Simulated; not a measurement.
# Ba3O6Zn3F, r2SCAN: a self-consistent calculation at fixed positions

Program: an electronic-structure code (development build), plane waves with its own PAW datasets. The cell is a crystal's, with a point defect. It was generated, and needn't be a real material.

## Input

Lengths are in Å, energies in eV and positions fractional. Keys for the starting density, mixing and convergence are left out.

```yaml
crystal:
  lattice:
    - [6.031436, 0.002494, -0.125856]
    - [-3.013558, 5.205308, 0.097369]
    - [-0.143988, 0.045499, 6.949799]
  atoms:
    - { symbol: Ba, position: [0.384452, 0.01735, 0.336412] }
    - { symbol: Ba, position: [0.990165, 0.315587, 0.663522] }
    - { symbol: Ba, position: [0.665721, 0.660664, 0.965019] }
    - { symbol: O, position: [0.698942, 0.144854, 0.008987] }
    - { symbol: O, position: [0.886007, 0.566895, 0.369061] }
    - { symbol: O, position: [0.362855, 0.2803, 0.705265] }
    - { symbol: O, position: [0.126102, 0.695376, 0.984286] }
    - { symbol: O, position: [0.606583, 0.886515, 0.635086] }
    - { symbol: O, position: [0.310952, 0.426055, 0.291596] }
    - { symbol: Zn, position: [0.43167, 0.986544, 0.820876] }
    - { symbol: Zn, position: [0.996031, 0.411455, 0.179552] }
    - { symbol: Zn, position: [0.563816, 0.577964, 0.509985] }
    - { symbol: F, position: [0.191325, 0.083438, 0.84972] }
kpoints:
  mp_grid: { grid: [4, 4, 3], shift: [0.0, 0.5, 0.5] }
magnetization:
  spin_polarized: false
scf:
  occupations: { method: fermi_dirac }
  lower_state_search: "off"
hamiltonian:
  pseudopotentials: { kind: paw }
  xc: r2scan
total_charge: 2
basis:
  ecutwfc: 500
```

## Result

- Free energy: -32111.5264 eV per cell, -2470.1174 eV per atom (its zero depends on the PAW datasets)
- Energy extrapolated to zero smearing: -32111.4156 eV per cell
- Valence electrons: 107
- k-points at the start of the run: 24
- Spin: not polarised

Electrons near each atom are the smooth valence density's integral over a sphere (radii in Å: Ba 1.40, O 0.95, Zn 1.40, F 0.96). The spheres may overlap, only waves up to 11 Å⁻¹ are summed, and the values aren't ionic charges.

| Atom | Electrons |
|---|---|
| Ba 1 | 7.28 |
| Ba 2 | 7.42 |
| Ba 3 | 7.32 |
| O 4 | 5.60 |
| O 5 | 5.53 |
| O 6 | 5.66 |
| O 7 | 5.54 |
| O 8 | 5.67 |
| O 9 | 5.57 |
| Zn 10 | 12.01 |
| Zn 11 | 11.58 |
| Zn 12 | 11.38 |
| F 13 | 6.75 |

Long-wave Fourier components of the smooth valence density, as its integral over the cell times exp(-iG·r), in electrons:

| h k l | d, Å | Re | Im |
|---|---|---|---|
| 0 0 1 | 6.945 | 2.67 | 7.91 |
| 1 0 0 | 5.219 | -11.6 | -5.05 |
| 1 -1 0 | 5.214 | -9.15 | 0.45 |
| 0 1 0 | 5.206 | -7.09 | -5.17 |
| 1 -1 -1 | 4.257 | -16.9 | -11.0 |
| 1 0 -1 | 4.233 | 7.19 | 11.5 |
| 0 1 1 | 4.192 | 11.8 | 20.9 |
| 0 1 -1 | 4.139 | 11.0 | -24.2 |
| 1 0 1 | 4.115 | 14.0 | -18.0 |
| 1 -1 1 | 4.087 | -14.2 | 3.14 |
| 0 0 2 | 3.472 | -3.84 | 6.51 |
| 2 -1 0 | 3.014 | -22.1 | -0.28 |
| 1 1 0 | 3.009 | -23.0 | -14.4 |
| 1 -2 0 | 3.006 | -17.0 | -9.72 |

This state isn't known to be the ground state.
